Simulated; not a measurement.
# Si2Os2Th, r2SCAN with spin-orbit coupling: a self-consistent calculation at fixed positions

Program: an electronic-structure code (development build), plane waves with its own PAW datasets. The cell is a known structure type with other elements put in, at an estimated volume. It was generated, and needn't be a real material.

## Input

Lengths are in Å, energies in eV and positions fractional. Keys for the starting density, mixing and convergence are left out.

```yaml
crystal:
  lattice:
    - [0.0, 4.131611, 0.0]
    - [4.131611, 0.0, 0.0]
    - [2.065806, 2.065806, -4.840655]
  atoms:
    - { symbol: Si, position: [0.366, 0.366, 0.268] }
    - { symbol: Si, position: [0.634, 0.634, 0.732] }
    - { symbol: Os, position: [0.75, 0.25, 0.5] }
    - { symbol: Os, position: [0.25, 0.75, 0.5] }
    - { symbol: Th, position: [0.0, 0.0, 0.0] }
kpoints:
  mp_grid: { grid: [5, 5, 4], shift: [0.5, 0.5, 0.5] }
magnetization:
  noncollinear: true
  spin_orbit: true
scf:
  occupations: { method: fermi_dirac }
hamiltonian:
  pseudopotentials: { kind: paw_fr }
  xc: r2scan
basis:
  ecutwfc: 500
```

## Result

- Free energy: -37240.9948 eV per cell, -7448.1990 eV per atom (its zero depends on the PAW datasets)
- Energy extrapolated to zero smearing: -37240.9544 eV per cell
- Valence electrons: 52
- k-points at the start of the run: 30
- Spin: spinor wavefunctions, with every site's spin moment under 0.01 μB

Electrons near each atom are the smooth valence density's integral over a sphere (radii in Å: Si 1.40, Os 1.40, Th 1.40). The spheres may overlap, only waves up to 11 Å⁻¹ are summed, and the values aren't ionic charges.

| Atom | Electrons |
|---|---|
| Si 1 | 4.32 |
| Si 2 | 4.32 |
| Os 3 | 15.37 |
| Os 4 | 15.37 |
| Th 5 | 8.56 |

Long-wave Fourier components of the smooth valence density, as its integral over the cell times exp(-iG·r), in electrons:

| h k l | d, Å | Re | Im |
|---|---|---|---|
| 0 0 1 | 4.841 | -18.7 | 0.00 |
| 0 1 1 | 3.800 | 3.26 | 0.00 |
| 1 0 1 | 3.800 | 3.26 | 0.00 |
| 0 1 0 | 3.800 | 3.26 | 0.00 |
| 1 0 0 | 3.800 | 3.26 | 0.00 |
| 1 1 1 | 2.921 | -12.2 | 0.00 |
| 1 -1 0 | 2.921 | -12.2 | 0.00 |
| 0 1 2 | 2.543 | 3.55 | 0.00 |
| 1 0 2 | 2.543 | 3.55 | 0.00 |
| 0 1 -1 | 2.543 | 3.55 | 0.00 |
| 1 0 -1 | 2.543 | 3.55 | 0.00 |
| 1 1 2 | 2.501 | 16.9 | 0.00 |
| 1 1 0 | 2.501 | 16.9 | 0.00 |
| 1 -1 1 | 2.501 | 16.9 | 0.00 |

This state isn't known to be the ground state.
